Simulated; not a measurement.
# Zn4Pd2O8, revPBE: a self-consistent calculation at fixed positions

Program: an electronic-structure code (development build), plane waves with its own PAW datasets. The cell is strained, with displaced atoms. It was generated, and needn't be a real material.

## Input

Lengths are in Å, energies in eV and positions fractional. Keys for the starting density, mixing and convergence are left out.

```yaml
crystal:
  lattice:
    - [-0.011141, 4.296641, 4.241089]
    - [4.076553, 0.088589, 4.141359]
    - [4.229797, 4.350155, -0.064655]
  atoms:
    - { symbol: Zn, position: [0.473414, 0.525461, 0.505081] }
    - { symbol: Zn, position: [0.973771, 0.51226, 0.509439] }
    - { symbol: Zn, position: [0.491971, 0.542399, 0.005007] }
    - { symbol: Zn, position: [0.493764, 0.010751, 0.522817] }
    - { symbol: Pd, position: [0.856876, 0.875334, 0.87619] }
    - { symbol: Pd, position: [0.141295, 0.126411, 0.122536] }
    - { symbol: O, position: [0.239675, 0.223692, 0.275994] }
    - { symbol: O, position: [0.256203, 0.74474, 0.739618] }
    - { symbol: O, position: [0.260837, 0.259513, 0.728301] }
    - { symbol: O, position: [0.773369, 0.244961, 0.746563] }
    - { symbol: O, position: [0.784939, 0.226639, 0.238289] }
    - { symbol: O, position: [0.787924, 0.764371, 0.697953] }
    - { symbol: O, position: [0.234529, 0.750382, 0.231745] }
    - { symbol: O, position: [0.708735, 0.770342, 0.281579] }
kpoints:
  mp_grid: { grid: [4, 4, 4], shift: [0.5, 0.5, 0.0] }
magnetization:
  spin_polarized: false
scf:
  occupations: { method: methfessel_paxton, width: 0.0275 }
  lower_state_search: "off"
hamiltonian:
  pseudopotentials: { kind: paw }
  xc: revpbe
basis:
  ecutwfc: 420
```

## Result

- Free energy: -31782.6645 eV per cell, -2270.1903 eV per atom (its zero depends on the PAW datasets)
- Energy extrapolated to zero smearing: -31782.6644 eV per cell
- Valence electrons: 132
- k-points at the start of the run: 32
- Spin: not polarised

Electrons near each atom are the smooth valence density's integral over a sphere (radii in Å: Zn 1.40, Pd 1.40, O 0.95). The spheres may overlap, only waves up to 11 Å⁻¹ are summed, and the values aren't ionic charges.

| Atom | Electrons |
|---|---|
| Zn 1 | 11.74 |
| Zn 2 | 11.95 |
| Zn 3 | 11.58 |
| Zn 4 | 11.93 |
| Pd 5 | 18.27 |
| Pd 6 | 18.80 |
| O 7 | 5.75 |
| O 8 | 5.69 |
| O 9 | 5.72 |
| O 10 | 5.73 |
| O 11 | 5.72 |
| O 12 | 5.83 |
| O 13 | 5.80 |
| O 14 | 5.67 |

Long-wave Fourier components of the smooth valence density, as its integral over the cell times exp(-iG·r), in electrons:

| h k l | d, Å | Re | Im |
|---|---|---|---|
| 0 0 1 | 4.978 | -2.94 | 2.09 |
| 1 0 0 | 4.894 | 0.41 | -1.28 |
| 1 1 1 | 4.874 | -1.71 | -3.64 |
| 0 1 0 | 4.740 | 3.53 | 4.38 |
| 1 0 1 | 4.277 | -2.56 | -1.25 |
| 1 1 0 | 4.221 | -2.86 | -2.58 |
| 0 1 1 | 4.155 | 0.60 | -1.55 |
| 1 1 2 | 3.032 | -22.9 | -1.62 |
| 1 0 -1 | 3.021 | 22.4 | -0.83 |
| 2 1 1 | 3.018 | -22.2 | 3.10 |
| 0 1 -1 | 2.990 | 22.3 | 0.71 |
| 1 -1 0 | 2.931 | 21.7 | 5.44 |
| 1 2 1 | 2.904 | -21.6 | 2.29 |
| 1 0 2 | 2.597 | -31.8 | 1.35 |

This state isn't known to be the ground state.
